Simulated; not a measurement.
# Nd2S4Rb2, r2SCAN: a self-consistent calculation at fixed positions

Program: an electronic-structure code (development build), plane waves with its own PAW datasets. The cell is a known structure type with other elements put in, at an estimated volume. It was generated, and needn't be a real material.

## Input

Lengths are in Å, energies in eV and positions fractional. Keys for the starting density, mixing and convergence are left out.

```yaml
crystal:
  lattice:
    - [2.09715871, 1.21079538, 7.51897335]
    - [-2.09715871, 3.63238416, 0.0]
    - [2.09715871, 6.05397295, -7.51897335]
  atoms:
    - { symbol: Nd, position: [0.0, 0.5, 0.5] }
    - { symbol: Nd, position: [0.5, 0.5, 0.0] }
    - { symbol: S, position: [0.4668, 0.2334, 0.7666] }
    - { symbol: S, position: [0.9668, 0.2334, 0.2666] }
    - { symbol: S, position: [0.0332, 0.7666, 0.7334] }
    - { symbol: S, position: [0.5332, 0.7666, 0.2334] }
    - { symbol: Rb, position: [0.0, 0.0, 0.0] }
    - { symbol: Rb, position: [0.5, 0.0, 0.5] }
kpoints:
  mp_grid: { grid: [3, 5, 3], shift: [0.0, 0.0, 0.0] }
magnetization:
  spin_polarized: true
scf:
  occupations: { method: cold, width: 0.0503 }
hamiltonian:
  pseudopotentials: { kind: paw }
  xc: r2scan
total_charge: 2
basis:
  ecutwfc: 500
```

## Result

- Free energy: -24898.1515 eV per cell, -3112.2689 eV per atom (its zero depends on the PAW datasets)
- Energy extrapolated to zero smearing: -24898.1514 eV per cell
- Valence electrons: 68
- k-points at the start of the run: 23
- Spin: collinear
- Total spin moment of the cell: about 4.0 μB

Electrons near each atom are the smooth valence density's integral over a sphere (radii in Å: Nd 1.40, S 1.32, Rb 1.40). The spheres may overlap, only waves up to 11 Å⁻¹ are summed, and the values aren't ionic charges. The spin moments are the program's own, from other spheres that don't overlap.

| Atom | Electrons | Spin moment, μB |
|---|---|---|
| Nd 1 | 11.29 | 2.89 |
| Nd 2 | 11.29 | 2.89 |
| S 3 | 5.20 | -0.39 |
| S 4 | 5.20 | -0.39 |
| S 5 | 5.20 | -0.39 |
| S 6 | 5.20 | -0.39 |
| Rb 7 | 7.44 | -0.02 |
| Rb 8 | 7.44 | -0.02 |

Long-wave Fourier components of the smooth valence density, as its integral over the cell times exp(-iG·r), in electrons:

| h k l | d, Å | Re | Im |
|---|---|---|---|
| 1 0 -1 | 7.519 | -15.1 | 0.00 |
| 2 0 -2 | 3.760 | 15.3 | 0.00 |
| 1 0 1 | 3.586 | -3.92 | 0.00 |
| 0 1 0 | 3.586 | -3.91 | 0.00 |
| 0 1 2 | 3.586 | -3.92 | 0.00 |
| 0 0 2 | 3.458 | 12.2 | 0.00 |
| 1 -1 -1 | 3.458 | 12.2 | 0.00 |
| 1 1 1 | 3.458 | 12.2 | 0.00 |
| 2 0 0 | 3.054 | 31.7 | 0.00 |
| 1 1 -1 | 3.054 | 31.7 | 0.00 |
| 1 -1 -3 | 3.054 | 31.7 | 0.00 |
| 1 0 -3 | 2.829 | 0.49 | 0.00 |
| 2 -1 -2 | 2.829 | 0.49 | 0.00 |
| 2 1 0 | 2.829 | 0.50 | 0.00 |

This state isn't known to be the ground state. An open f shell has many self-consistent states, and a run often ends in a higher one.
